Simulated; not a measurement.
# Rh2PbMn, PBE: a self-consistent calculation at fixed positions

Program: an electronic-structure code (development build), plane waves with its own PAW datasets. The cell is strained, with displaced atoms. It was generated, and needn't be a real material.

## Input

Lengths are in Å, energies in eV and positions fractional. Keys for the starting density, mixing and convergence are left out.

```yaml
crystal:
  lattice:
    - [0.026766, 3.192751, 3.141186]
    - [3.17385, 0.019644, 3.148308]
    - [3.164586, 3.190608, 0.028909]
  atoms:
    - { symbol: Rh, position: [0.23062, 0.229538, 0.269717] }
    - { symbol: Rh, position: [0.764158, 0.792944, 0.750042] }
    - { symbol: Pb, position: [0.491968, 0.488533, 0.500931] }
    - { symbol: Mn, position: [0.977059, 0.965879, 0.042756] }
kpoints:
  mp_grid: { grid: [5, 5, 5], shift: [0.5, 0.0, 0.0] }
magnetization:
  spin_polarized: false
scf:
  occupations: { method: fermi_dirac }
  lower_state_search: "off"
hamiltonian:
  pseudopotentials: { kind: paw }
  xc: pbe
basis:
  ecutwfc: 420
```

## Result

- Free energy: -28609.2382 eV per cell, -7152.3095 eV per atom (its zero depends on the PAW datasets)
- Energy extrapolated to zero smearing: -28609.0709 eV per cell
- Valence electrons: 63
- k-points at the start of the run: 63
- Spin: not polarised

Electrons near each atom are the smooth valence density's integral over a sphere (radii in Å: Rh 1.40, Pb 1.40, Mn 1.40). The spheres may overlap, only waves up to 11 Å⁻¹ are summed, and the values aren't ionic charges.

| Atom | Electrons |
|---|---|
| Rh 1 | 16.35 |
| Rh 2 | 16.42 |
| Pb 3 | 12.38 |
| Mn 4 | 14.46 |

Long-wave Fourier components of the smooth valence density, as its integral over the cell times exp(-iG·r), in electrons:

| h k l | d, Å | Re | Im |
|---|---|---|---|
| 1 1 1 | 3.673 | -3.31 | 0.70 |
| 0 1 0 | 3.643 | 7.28 | 1.46 |
| 1 0 0 | 3.632 | 5.13 | 1.25 |
| 0 0 1 | 3.628 | 0.69 | -2.91 |
| 1 0 1 | 3.182 | -3.84 | 0.03 |
| 0 1 1 | 3.156 | -3.39 | 2.89 |
| 1 1 0 | 3.130 | -3.43 | 5.90 |
| 1 1 2 | 2.247 | 28.6 | -3.67 |
| 2 1 1 | 2.239 | 27.8 | 1.31 |
| 1 2 1 | 2.235 | 26.8 | 0.82 |
| 1 -1 0 | 2.235 | 28.9 | 0.66 |
| 0 1 -1 | 2.224 | 27.4 | 4.11 |
| 1 0 -1 | 2.210 | 27.7 | 4.78 |
| 2 1 2 | 1.923 | 6.71 | -1.45 |

This state isn't known to be the ground state.
